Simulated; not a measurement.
# Hf4CuSi4, a composed functional: a self-consistent calculation at fixed positions

Program: an electronic-structure code (development build), plane waves with its own PAW datasets. The cell is disordered. It was generated, and needn't be a real material.

## Input

Lengths are in Å, energies in eV and positions fractional. Keys for the starting density, mixing and convergence are left out.

```yaml
crystal:
  lattice:
    - [5.075982, 0.766476, -0.804617]
    - [0.085346, 5.272703, -0.40789]
    - [-0.299634, -0.773177, 5.684951]
  atoms:
    - { symbol: Hf, position: [0.039869, 0.033641, 0.752044] }
    - { symbol: Hf, position: [0.192952, 0.411117, 0.385847] }
    - { symbol: Hf, position: [0.70566, 0.129484, 0.287107] }
    - { symbol: Hf, position: [0.688315, 0.628623, 0.620208] }
    - { symbol: Cu, position: [0.995547, 0.726249, 0.061305] }
    - { symbol: Si, position: [0.510199, 0.112203, 0.651978] }
    - { symbol: Si, position: [0.277785, 0.437607, 0.84525] }
    - { symbol: Si, position: [0.447596, 0.738473, 0.171094] }
    - { symbol: Si, position: [0.704512, 0.424155, 0.988506] }
kpoints:
  mp_grid: { grid: [4, 4, 3], shift: [0.5, 0.0, 0.5] }
magnetization:
  spin_polarized: false
scf:
  occupations: { method: fermi_dirac }
  lower_state_search: "off"
hamiltonian:
  pseudopotentials: { kind: paw }
  xc: { exchange: slater, correlation: pbe }
basis:
  ecutwfc: 420
```

## Result

- Free energy: -70474.8146 eV per cell, -7830.5350 eV per atom (its zero depends on the PAW datasets)
- Energy extrapolated to zero smearing: -70474.7193 eV per cell
- Valence electrons: 139
- k-points at the start of the run: 24
- Spin: not polarised

Electrons near each atom are the smooth valence density's integral over a sphere (radii in Å: Hf 1.40, Cu 1.40, Si 1.40). The spheres may overlap, only waves up to 11 Å⁻¹ are summed, and the values aren't ionic charges.

| Atom | Electrons |
|---|---|
| Hf 1 | 24.13 |
| Hf 2 | 24.19 |
| Hf 3 | 24.33 |
| Hf 4 | 24.27 |
| Cu 5 | 19.13 |
| Si 6 | 4.05 |
| Si 7 | 4.19 |
| Si 8 | 3.80 |
| Si 9 | 4.22 |

Long-wave Fourier components of the smooth valence density, as its integral over the cell times exp(-iG·r), in electrons:

| h k l | d, Å | Re | Im |
|---|---|---|---|
| 0 0 1 | 5.508 | -18.6 | -2.98 |
| 0 1 0 | 5.123 | -2.64 | -0.89 |
| 1 0 0 | 5.019 | 25.6 | 15.4 |
| 0 1 -1 | 4.140 | 32.4 | 7.46 |
| 1 0 -1 | 4.131 | 16.8 | -12.1 |
| 1 1 0 | 3.852 | 1.53 | 18.0 |
| 1 1 -1 | 3.687 | -32.4 | 0.92 |
| 0 1 1 | 3.455 | -3.11 | 23.2 |
| 1 0 1 | 3.396 | 14.9 | 5.17 |
| 1 -1 0 | 3.367 | 20.3 | 4.48 |
| 1 -1 -1 | 2.889 | -30.2 | -63.5 |
| 1 -1 1 | 2.857 | 7.15 | 18.0 |
| 1 1 1 | 2.804 | 53.4 | 22.4 |
| 0 0 2 | 2.754 | -17.9 | -2.60 |

This state isn't known to be the ground state.
